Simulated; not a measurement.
# LaO, Hartree-Fock: a self-consistent calculation at fixed positions

Program: an electronic-structure code (development build), plane waves with its own PAW datasets. The cell is a known structure type with other elements put in, at an estimated volume. It was generated, and needn't be a real material.

## Input

Lengths are in Å, energies in eV and positions fractional. Keys for the starting density, mixing and convergence are left out.

```yaml
crystal:
  lattice:
    - [0.0, 2.698573, 2.698573]
    - [2.698573, 0.0, 2.698573]
    - [2.698573, 2.698573, 0.0]
  atoms:
    - { symbol: La, position: [0.0, 0.0, 0.0] }
    - { symbol: O, position: [0.5, 0.5, 0.5] }
kpoints:
  mp_grid: { grid: [4, 4, 4], shift: [0, 0, 0] }
magnetization:
  spin_polarized: false
scf:
  occupations: { method: fermi_dirac, width: 0.0111 }
hamiltonian:
  pseudopotentials: { kind: paw }
  xc: hf
basis:
  ecutwfc: 420
```

## Result

The hybrid ran on the mesh above. Its free energy and density were then corrected to a 6×6×6 mesh, by adding the change that a PBE run showed between the two meshes.

- Free energy: -6741.0003 eV per cell, -3370.5001 eV per atom (its zero depends on the PAW datasets)
- Valence electrons: 17
- k-points at the start of the run: 8
- Spin: not polarised

Electrons near each atom are the smooth valence density's integral over a sphere (radii in Å: La 1.40, O 0.95). The spheres may overlap, only waves up to 11 Å⁻¹ are summed, and the values aren't ionic charges.

| Atom | Electrons |
|---|---|
| La 1 | 8.05 |
| O 2 | 5.72 |

Long-wave Fourier components of the smooth valence density, as its integral over the cell times exp(-iG·r), in electrons:

| h k l | d, Å | Re | Im |
|---|---|---|---|
| 0 1 0 | 3.116 | -0.56 | 0.00 |
| 1 0 0 | 3.116 | -0.56 | 0.00 |
| 1 1 1 | 3.116 | -0.56 | 0.00 |
| 0 0 1 | 3.116 | -0.56 | 0.00 |
| 0 1 1 | 2.699 | 7.50 | 0.00 |
| 1 0 1 | 2.699 | 7.50 | 0.00 |
| 1 1 0 | 2.699 | 7.50 | 0.00 |
| 1 1 2 | 1.908 | 3.92 | 0.00 |
| 1 2 1 | 1.908 | 3.92 | 0.00 |
| 1 -1 0 | 1.908 | 3.92 | 0.00 |
| 2 1 1 | 1.908 | 3.92 | 0.00 |
| 0 1 -1 | 1.908 | 3.92 | 0.00 |
| 1 0 -1 | 1.908 | 3.92 | 0.00 |
| 0 2 1 | 1.627 | -1.66 | 0.00 |

This state isn't known to be the ground state.
